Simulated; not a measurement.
# Sr2MoCdO6, PBE: a self-consistent calculation at fixed positions

Program: an electronic-structure code (development build), plane waves with its own PAW datasets. The cell is a known structure type with other elements put in, then strained and with its atoms displaced. It was generated, and needn't be a real material.

## Input

Lengths are in Å, energies in eV and positions fractional. Keys for the starting density, mixing and convergence are left out.

```yaml
crystal:
  lattice:
    - [0.070136, 5.796278, -0.084981]
    - [5.835346, 0.071649, 0.135657]
    - [2.856934, 2.992804, -4.063075]
  atoms:
    - { symbol: Sr, position: [0.297711, 0.777415, 0.455271] }
    - { symbol: Sr, position: [0.711983, 0.21292, 0.561604] }
    - { symbol: Mo, position: [0.962723, 0.989862, 0.023408] }
    - { symbol: Cd, position: [0.505284, 0.546488, 0.98615] }
    - { symbol: O, position: [0.230419, 0.237945, 0.501411] }
    - { symbol: O, position: [0.730253, 0.723116, 0.532079] }
    - { symbol: O, position: [0.241259, 0.24376, 0.034016] }
    - { symbol: O, position: [0.785288, 0.757935, 0.990726] }
    - { symbol: O, position: [0.265842, 0.774849, 0.972872] }
    - { symbol: O, position: [0.732741, 0.208279, 0.958618] }
kpoints:
  mp_grid: { grid: [4, 4, 5], shift: [0.0, 0.0, 0.0] }
magnetization:
  spin_polarized: false
scf:
  occupations: { method: fermi_dirac }
  lower_state_search: "off"
hamiltonian:
  pseudopotentials: { kind: paw }
  xc: pbe
basis:
  ecutwfc: 420
```

## Result

- Free energy: -23706.6105 eV per cell, -2370.6611 eV per atom (its zero depends on the PAW datasets)
- Energy extrapolated to zero smearing: -23706.6072 eV per cell
- Valence electrons: 90
- k-points at the start of the run: 42
- Spin: not polarised

Electrons near each atom are the smooth valence density's integral over a sphere (radii in Å: Sr 1.40, Mo 1.40, Cd 1.40, O 0.95). The spheres may overlap, only waves up to 11 Å⁻¹ are summed, and the values aren't ionic charges.

| Atom | Electrons |
|---|---|
| Sr 1 | 8.00 |
| Sr 2 | 8.05 |
| Mo 3 | 13.06 |
| Cd 4 | 19.65 |
| O 5 | 5.61 |
| O 6 | 5.72 |
| O 7 | 5.57 |
| O 8 | 5.75 |
| O 9 | 5.72 |
| O 10 | 5.71 |

Long-wave Fourier components of the smooth valence density, as its integral over the cell times exp(-iG·r), in electrons:

| h k l | d, Å | Re | Im |
|---|---|---|---|
| 0 1 0 | 4.854 | -0.41 | 5.55 |
| 1 0 1 | 4.793 | -9.75 | -0.42 |
| 1 0 0 | 4.660 | -9.79 | 2.73 |
| 0 1 1 | 4.642 | -3.02 | 3.32 |
| 1 1 1 | 4.162 | 22.1 | 4.26 |
| 0 0 1 | 4.084 | 23.6 | 3.10 |
| 1 -1 0 | 4.058 | 22.7 | 6.10 |
| 1 -1 1 | 2.959 | 19.8 | 1.70 |
| 1 1 0 | 2.933 | 18.6 | -3.02 |
| 0 2 1 | 2.915 | 20.2 | -6.85 |
| 1 1 2 | 2.897 | 18.8 | 2.73 |
| 2 0 1 | 2.897 | 20.4 | 2.97 |
| 1 -1 -1 | 2.804 | 18.7 | 5.64 |
| 1 2 1 | 2.525 | -3.34 | 8.93 |

This state isn't known to be the ground state.
